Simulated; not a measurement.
# Ba6Sn2O2, PBE: a self-consistent calculation at fixed positions

Program: an electronic-structure code (development build), plane waves with its own PAW datasets. The cell is strained, with displaced atoms. It was generated, and needn't be a real material.

## Input

Lengths are in Å, energies in eV and positions fractional. Keys for the starting density, mixing and convergence are left out.

```yaml
crystal:
  lattice:
    - [-0.106913, 7.616076, -0.005593]
    - [7.826239, -0.106913, 0.128123]
    - [3.769062, 3.758536, -5.325595]
  atoms:
    - { symbol: Ba, position: [0.278197, 0.257417, 0.47881] }
    - { symbol: Ba, position: [0.798351, 0.803208, 0.47345] }
    - { symbol: Ba, position: [0.307988, 0.279632, 0.969389] }
    - { symbol: Ba, position: [0.218985, 0.725562, 0.030343] }
    - { symbol: Ba, position: [0.740629, 0.747202, 0.028995] }
    - { symbol: Ba, position: [0.749789, 0.269932, 0.970582] }
    - { symbol: Sn, position: [0.273571, 0.779938, 0.463124] }
    - { symbol: Sn, position: [0.792967, 0.223934, 0.501976] }
    - { symbol: O, position: [0.030366, 0.998165, 0.024218] }
    - { symbol: O, position: [0.470938, 0.434647, 0.046421] }
kpoints:
  mp_grid: { grid: [3, 3, 4], shift: [0.5, 0.0, 0.0] }
magnetization:
  spin_polarized: false
scf:
  occupations: { method: fermi_dirac }
  lower_state_search: "off"
hamiltonian:
  pseudopotentials: { kind: paw }
  xc: pbe
basis:
  ecutwfc: 420
```

## Result

- Free energy: -48888.3241 eV per cell, -4888.8324 eV per atom (its zero depends on the PAW datasets)
- Energy extrapolated to zero smearing: -48888.3045 eV per cell
- Valence electrons: 100
- k-points at the start of the run: 19
- Spin: not polarised

Electrons near each atom are the smooth valence density's integral over a sphere (radii in Å: Ba 1.40, Sn 1.40, O 0.95). The spheres may overlap, only waves up to 11 Å⁻¹ are summed, and the values aren't ionic charges.

| Atom | Electrons |
|---|---|
| Ba 1 | 7.46 |
| Ba 2 | 7.45 |
| Ba 3 | 7.57 |
| Ba 4 | 7.40 |
| Ba 5 | 7.39 |
| Ba 6 | 7.42 |
| Sn 7 | 12.23 |
| Sn 8 | 12.25 |
| O 9 | 5.59 |
| O 10 | 5.73 |

Long-wave Fourier components of the smooth valence density, as the integral over the cell of the density times exp(-iG·r), in electrons:

| h k l | d, Å | Re | Im |
|---|---|---|---|
| 0 1 0 | 6.430 | 3.38 | -2.69 |
| 0 1 1 | 6.231 | -1.18 | -1.72 |
| 1 0 1 | 6.219 | -7.13 | -0.96 |
| 1 0 0 | 6.215 | 0.75 | -2.14 |
| 1 -1 0 | 5.532 | 2.11 | -0.72 |
| 0 0 1 | 5.385 | 0.95 | -7.07 |
| 1 1 1 | 5.382 | 0.46 | 3.36 |
| 0 2 1 | 3.910 | 18.6 | 2.85 |
| 1 -1 1 | 3.906 | 18.4 | -8.54 |
| 1 1 0 | 3.849 | 20.1 | 5.06 |
| 1 -1 -1 | 3.813 | 19.0 | -5.46 |
| 2 0 1 | 3.807 | 18.3 | -10.3 |
| 1 1 2 | 3.765 | 19.6 | 1.97 |
| 1 -2 0 | 3.374 | -2.81 | 3.68 |

This state isn't known to be the ground state.
